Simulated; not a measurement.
# F3KCa, r2SCAN: a self-consistent calculation at fixed positions

Program: an electronic-structure code (development build), plane waves with its own PAW datasets. The cell is a known structure type with other elements put in, at an estimated volume. It was generated, and needn't be a real material.

## Input

Lengths are in Å, energies in eV and positions fractional. Keys for the starting density, mixing and convergence are left out.

```yaml
crystal:
  lattice:
    - [4.386352, 0.0, 0.0]
    - [0.0, 4.386352, 0.0]
    - [0.0, 0.0, 4.386352]
  atoms:
    - { symbol: F, position: [0.5, 0.0, 0.0] }
    - { symbol: F, position: [0.0, 0.5, 0.0] }
    - { symbol: F, position: [0.0, 0.0, 0.5] }
    - { symbol: K, position: [0.5, 0.5, 0.5] }
    - { symbol: Ca, position: [0.0, 0.0, 0.0] }
kpoints:
  mp_grid: { grid: [4, 4, 4], shift: [0.5, 0.5, 0.5] }
magnetization:
  spin_polarized: false
scf:
  occupations: { method: gaussian, width: 0.0294 }
  lower_state_search: "off"
hamiltonian:
  pseudopotentials: { kind: paw }
  xc: r2scan
basis:
  ecutwfc: 500
```

## Result

- Free energy: -5803.1538 eV per cell, -1160.6308 eV per atom (its zero depends on the PAW datasets)
- Energy extrapolated to zero smearing: -5803.1538 eV per cell
- Valence electrons: 40
- k-points at the start of the run: 4
- Spin: not polarised

Electrons near each atom are the smooth valence density's integral over a sphere (radii in Å: F 0.96, K 1.40, Ca 1.40). The spheres may overlap, only waves up to 11 Å⁻¹ are summed, and the values aren't ionic charges.

| Atom | Electrons |
|---|---|
| F 1 | 6.75 |
| F 2 | 6.75 |
| F 3 | 6.75 |
| K 4 | 7.79 |
| Ca 5 | 8.79 |

Long-wave Fourier components of the smooth valence density, as its integral over the cell times exp(-iG·r), in electrons:

| h k l | d, Å | Re | Im |
|---|---|---|---|
| 0 0 1 | 4.386 | 7.13 | 0.00 |
| 0 1 0 | 4.386 | 7.13 | 0.00 |
| 1 0 0 | 4.386 | 7.13 | 0.00 |
| 0 1 1 | 3.102 | 5.33 | 0.00 |
| 0 1 -1 | 3.102 | 5.33 | 0.00 |
| 1 0 1 | 3.102 | 5.33 | 0.00 |
| 1 0 -1 | 3.102 | 5.33 | 0.00 |
| 1 1 0 | 3.102 | 5.33 | 0.00 |
| 1 -1 0 | 3.102 | 5.33 | 0.00 |
| 1 1 1 | 2.533 | -14.4 | 0.00 |
| 1 1 -1 | 2.533 | -14.4 | 0.00 |
| 1 -1 1 | 2.533 | -14.4 | 0.00 |
| 1 -1 -1 | 2.533 | -14.4 | 0.00 |
| 0 0 2 | 2.193 | 20.9 | 0.00 |

This state isn't known to be the ground state.
